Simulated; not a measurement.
# Si, PBE: a self-consistent calculation at fixed positions

Program: an electronic-structure code (development build), plane waves with its own PAW datasets. The system is an isolated atom, molecule or cluster in a periodic box.

## Input

Lengths are in Å, energies in eV and positions fractional. Keys for the starting density, mixing and convergence are left out.

```yaml
crystal:
  lattice:
    - [9.491388, 0.0, 0.0]
    - [0.0, 11.305052, 0.0]
    - [0.0, 0.0, 11.860615]
  atoms:
    - { symbol: Si, position: [0.468556, 0.03036, 0.306781] }
kpoints:
  mp_grid: { grid: [1, 1, 1], shift: [0.0, 0.0, 0.0] }
magnetization:
  spin_polarized: false
scf:
  occupations: { method: fermi_dirac, width: 0.0439 }
  lower_state_search: "off"
hamiltonian:
  pseudopotentials: { kind: paw }
  xc: pbe
basis:
  ecutwfc: 420
```

## Result

- Free energy: -630.5629 eV per cell, -630.5629 eV per atom (its zero depends on the PAW datasets)
- Energy extrapolated to zero smearing: -630.4791 eV per cell
- Valence electrons: 4
- k-points at the start of the run: 1
- Spin: not polarised

Electrons near each atom are the smooth valence density's integral over a sphere (radii in Å: Si 1.40). The spheres may overlap, only waves up to 11 Å⁻¹ are summed, and the values aren't ionic charges.

| Atom | Electrons |
|---|---|
| Si 1 | 2.54 |

Long-wave Fourier components of the smooth valence density, as its integral over the cell times exp(-iG·r), in electrons:

| h k l | d, Å | Re | Im |
|---|---|---|---|
| 0 0 1 | 11.861 | -1.27 | -3.40 |
| 0 1 0 | 11.305 | 3.53 | -0.68 |
| 1 0 0 | 9.491 | -3.38 | -0.68 |
| 0 1 1 | 8.183 | -1.70 | -2.79 |
| 0 1 -1 | 8.183 | -0.54 | 3.23 |
| 1 0 1 | 7.411 | 0.50 | 3.10 |
| 1 0 -1 | 7.411 | 1.65 | -2.67 |
| 1 1 0 | 7.269 | -3.11 | -0.02 |
| 1 -1 0 | 7.269 | -2.88 | -1.18 |
| 1 1 1 | 6.198 | 0.97 | 2.66 |
| 1 1 -1 | 6.198 | 1.01 | -2.65 |
| 1 -1 1 | 6.198 | -0.09 | 2.83 |
| 1 -1 -1 | 6.198 | 1.92 | -2.08 |
| 0 0 2 | 5.930 | -2.07 | 1.80 |

This state isn't known to be the ground state.
